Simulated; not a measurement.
# O7Zn2V2, r2SCAN: a self-consistent calculation at fixed positions

Program: an electronic-structure code (development build), plane waves with its own PAW datasets. The cell is strained, with displaced atoms. It was generated, and needn't be a real material.

## Input

Lengths are in Å, energies in eV and positions fractional. Keys for the starting density, mixing and convergence are left out.

```yaml
crystal:
  lattice:
    - [3.48857131, 4.2516237, 0.03035547]
    - [3.43585041, -4.20831702, -0.04853124]
    - [1.58857356, -0.03481308, -4.86859101]
  atoms:
    - { symbol: O, position: [0.38047499, 0.391272, 0.80958128] }
    - { symbol: O, position: [0.58910273, 0.58133089, 0.20876289] }
    - { symbol: O, position: [0.34349898, 0.06110608, 0.30239556] }
    - { symbol: O, position: [0.93966407, 0.62205721, 0.70389529] }
    - { symbol: O, position: [0.59895189, 0.94190939, 0.7219058] }
    - { symbol: O, position: [0.05742695, 0.38080284, 0.30792058] }
    - { symbol: Zn, position: [0.32258925, 0.70272867, 0.51120252] }
    - { symbol: Zn, position: [0.68784213, 0.31439803, 0.49221264] }
    - { symbol: V, position: [0.25125612, 0.24326471, 0.07943903], spin: 2.0 }
    - { symbol: V, position: [0.77575513, 0.7683216, 0.92606667], spin: 2.0 }
    - { symbol: O, position: [0.99803793, 0.98260829, 0.00470165] }
kpoints:
  mp_grid: { grid: [4, 4, 4], shift: [0.0, 0.0, 0.0] }
magnetization:
  spin_polarized: true
scf:
  occupations: { method: fermi_dirac }
hamiltonian:
  pseudopotentials: { kind: paw }
  xc: r2scan
basis:
  ecutwfc: 500
```

## Result

- Free energy: -16467.6349 eV per cell, -1497.0577 eV per atom (its zero depends on the PAW datasets)
- Energy extrapolated to zero smearing: -16467.6349 eV per cell
- Valence electrons: 92
- k-points at the start of the run: 36
- Spin: collinear, with every site's spin moment under 0.01 μB

Electrons near each atom are the smooth valence density's integral over a sphere (radii in Å: O 0.95, Zn 1.40, V 1.40). The spheres may overlap, only waves up to 11 Å⁻¹ are summed, and the values aren't ionic charges.

| Atom | Electrons |
|---|---|
| O 1 | 6.22 |
| O 2 | 5.87 |
| O 3 | 5.88 |
| O 4 | 5.70 |
| O 5 | 5.68 |
| O 6 | 5.67 |
| Zn 7 | 11.15 |
| Zn 8 | 11.23 |
| V 9 | 15.91 |
| V 10 | 14.85 |
| O 11 | 5.78 |

Long-wave Fourier components of the smooth valence density, as the integral over the cell of the density times exp(-iG·r), in electrons:

| h k l | d, Å | Re | Im |
|---|---|---|---|
| 1 0 0 | 5.237 | -7.02 | -1.89 |
| 0 1 0 | 5.148 | -6.59 | 0.13 |
| 0 0 1 | 4.864 | 0.91 | -0.18 |
| 1 -1 0 | 4.229 | 13.0 | -2.44 |
| 0 1 1 | 4.098 | -4.61 | 1.39 |
| 1 0 1 | 4.080 | -2.31 | 0.00 |
| 1 1 0 | 3.288 | -9.41 | 0.16 |
| 1 1 1 | 3.234 | -38.2 | 3.33 |
| 1 -1 -1 | 3.221 | 38.4 | 1.96 |
| 1 0 -1 | 3.204 | 20.4 | 0.35 |
| 1 -1 1 | 3.163 | 35.1 | -2.64 |
| 0 1 -1 | 3.155 | 22.4 | -0.59 |
| 2 0 0 | 2.618 | -12.8 | 3.64 |
| 2 -1 0 | 2.608 | 9.92 | -2.50 |

This state isn't known to be the ground state.
